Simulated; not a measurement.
# CdTe3, r2SCAN: a self-consistent calculation at fixed positions

Program: an electronic-structure code (development build), plane waves with its own PAW datasets. The cell is a known structure type with other elements put in, at an estimated volume. It was generated, and needn't be a real material.

## Input

Lengths are in Å, energies in eV and positions fractional. Keys for the starting density, mixing and convergence are left out.

```yaml
crystal:
  lattice:
    - [6.075089, 0.0, 0.0]
    - [0.0, 6.075089, 0.0]
    - [0.0, 0.0, 6.075089]
  atoms:
    - { symbol: Cd, position: [0.0, 0.0, 0.0] }
    - { symbol: Te, position: [0.5, 0.0, 0.5] }
    - { symbol: Te, position: [0.0, 0.5, 0.5] }
    - { symbol: Te, position: [0.5, 0.5, 0.0] }
kpoints:
  mp_grid: { grid: [3, 3, 3], shift: [0.0, 0.0, 0.0] }
magnetization:
  spin_polarized: false
scf:
  occupations: { method: fermi_dirac, width: 0.0145 }
  lower_state_search: "off"
hamiltonian:
  pseudopotentials: { kind: paw }
  xc: r2scan
basis:
  ecutwfc: 500
```

## Result

- Free energy: -29247.0276 eV per cell, -7311.7569 eV per atom (its zero depends on the PAW datasets)
- Energy extrapolated to zero smearing: -29247.0276 eV per cell
- Valence electrons: 68
- k-points at the start of the run: 4
- Spin: not polarised

Electrons near each atom are the smooth valence density's integral over a sphere (radii in Å: Cd 1.40, Te 1.40). The spheres may overlap, only waves up to 11 Å⁻¹ are summed, and the values aren't ionic charges.

| Atom | Electrons |
|---|---|
| Cd 1 | 18.39 |
| Te 2 | 13.75 |
| Te 3 | 13.75 |
| Te 4 | 13.75 |

Long-wave Fourier components of the smooth valence density, as its integral over the cell times exp(-iG·r), in electrons:

| h k l | d, Å | Re | Im |
|---|---|---|---|
| 0 0 1 | 6.075 | 4.03 | 0.00 |
| 0 1 0 | 6.075 | 4.03 | 0.00 |
| 1 0 0 | 6.075 | 4.03 | 0.00 |
| 0 1 1 | 4.296 | 4.12 | 0.00 |
| 0 1 -1 | 4.296 | 4.12 | 0.00 |
| 1 0 1 | 4.296 | 4.12 | 0.00 |
| 1 0 -1 | 4.296 | 4.12 | 0.00 |
| 1 1 0 | 4.296 | 4.12 | 0.00 |
| 1 -1 0 | 4.296 | 4.12 | 0.00 |
| 1 1 1 | 3.507 | 46.1 | 0.00 |
| 1 1 -1 | 3.507 | 46.1 | 0.00 |
| 1 -1 1 | 3.507 | 46.1 | 0.00 |
| 1 -1 -1 | 3.507 | 46.1 | 0.00 |
| 0 0 2 | 3.038 | 41.7 | 0.00 |

This state isn't known to be the ground state.
